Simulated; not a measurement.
# S4Li2Ni2, r2SCAN +U: a self-consistent calculation at fixed positions

Program: an electronic-structure code (development build), plane waves with its own PAW datasets. The cell is a known structure type with other elements put in, at an estimated volume. It was generated, and needn't be a real material.

## Input

Lengths are in Å, energies in eV and positions fractional. Keys for the starting density, mixing and convergence are left out.

```yaml
crystal:
  lattice:
    - [1.64032956, 0.94704506, 6.09710019]
    - [-1.64032956, 2.84113517, 0.0]
    - [4.92098869, -0.94704506, -6.09710019]
  atoms:
    - { symbol: S, position: [0.028, 0.736, 0.236] }
    - { symbol: S, position: [0.528, 0.736, 0.736] }
    - { symbol: S, position: [0.472, 0.264, 0.264] }
    - { symbol: S, position: [0.972, 0.264, 0.764] }
    - { symbol: Li, position: [0.0, 0.5, 0.5] }
    - { symbol: Li, position: [0.5, 0.5, 0.0] }
    - { symbol: Ni, position: [0.0, 0.0, 0.0] }
    - { symbol: Ni, position: [0.5, 0.0, 0.5] }
kpoints:
  mp_grid: { grid: [4, 6, 4], shift: [0.0, 0.5, 0.5] }
magnetization:
  spin_polarized: true
scf:
  occupations: { method: fermi_dirac }
hamiltonian:
  pseudopotentials: { kind: paw }
  xc: r2scan
  hubbard:
    projectors: all-electron-ortho-atomic
    sites: [{ species: Ni, l: d, u_eff: 3.01 }]
basis:
  ecutwfc: 500
```

## Result

- Free energy: -15727.8073 eV per cell, -1965.9759 eV per atom (its zero depends on the PAW datasets)
- Energy extrapolated to zero smearing: -15727.7729 eV per cell
- Valence electrons: 66
- k-points at the start of the run: 48
- Spin: collinear
- Total spin moment of the cell: about 2.0 μB

Electrons near each atom are the smooth valence density's integral over a sphere (radii in Å: S 1.32, Li 1.40, Ni 1.38). The spheres may overlap, only waves up to 11 Å⁻¹ are summed, and the values aren't ionic charges. The spin moments are the program's own, from other spheres that don't overlap.

| Atom | Electrons | Spin moment, μB |
|---|---|---|
| S 1 | 5.50 | -0.06 |
| S 2 | 5.50 | -0.06 |
| S 3 | 5.50 | -0.06 |
| S 4 | 5.50 | -0.06 |
| Li 5 | 2.74 | 0.03 |
| Li 6 | 2.74 | 0.03 |
| Ni 7 | 18.10 | 1.11 |
| Ni 8 | 18.10 | 1.11 |

Long-wave Fourier components of the smooth valence density, as its integral over the cell times exp(-iG·r), in electrons:

| h k l | d, Å | Re | Im |
|---|---|---|---|
| 1 0 -1 | 6.097 | 33.3 | 0.00 |
| 2 0 -2 | 3.049 | 21.6 | 0.00 |
| 0 1 0 | 2.808 | 21.9 | 0.00 |
| 0 1 -2 | 2.808 | 21.9 | 0.00 |
| 1 0 1 | 2.808 | 21.9 | 0.00 |
| 1 1 -1 | 2.713 | 20.6 | 0.00 |
| 1 -1 1 | 2.713 | 20.6 | 0.00 |
| 0 0 2 | 2.713 | 20.6 | 0.00 |
| 1 -1 -1 | 2.413 | 33.4 | 0.00 |
| 1 1 -3 | 2.413 | 33.4 | 0.00 |
| 2 0 0 | 2.413 | 33.3 | 0.00 |
| 2 -1 0 | 2.244 | 17.5 | 0.00 |
| 2 1 -2 | 2.244 | 17.5 | 0.00 |
| 1 0 -3 | 2.244 | 17.5 | 0.00 |

This state isn't known to be the ground state.
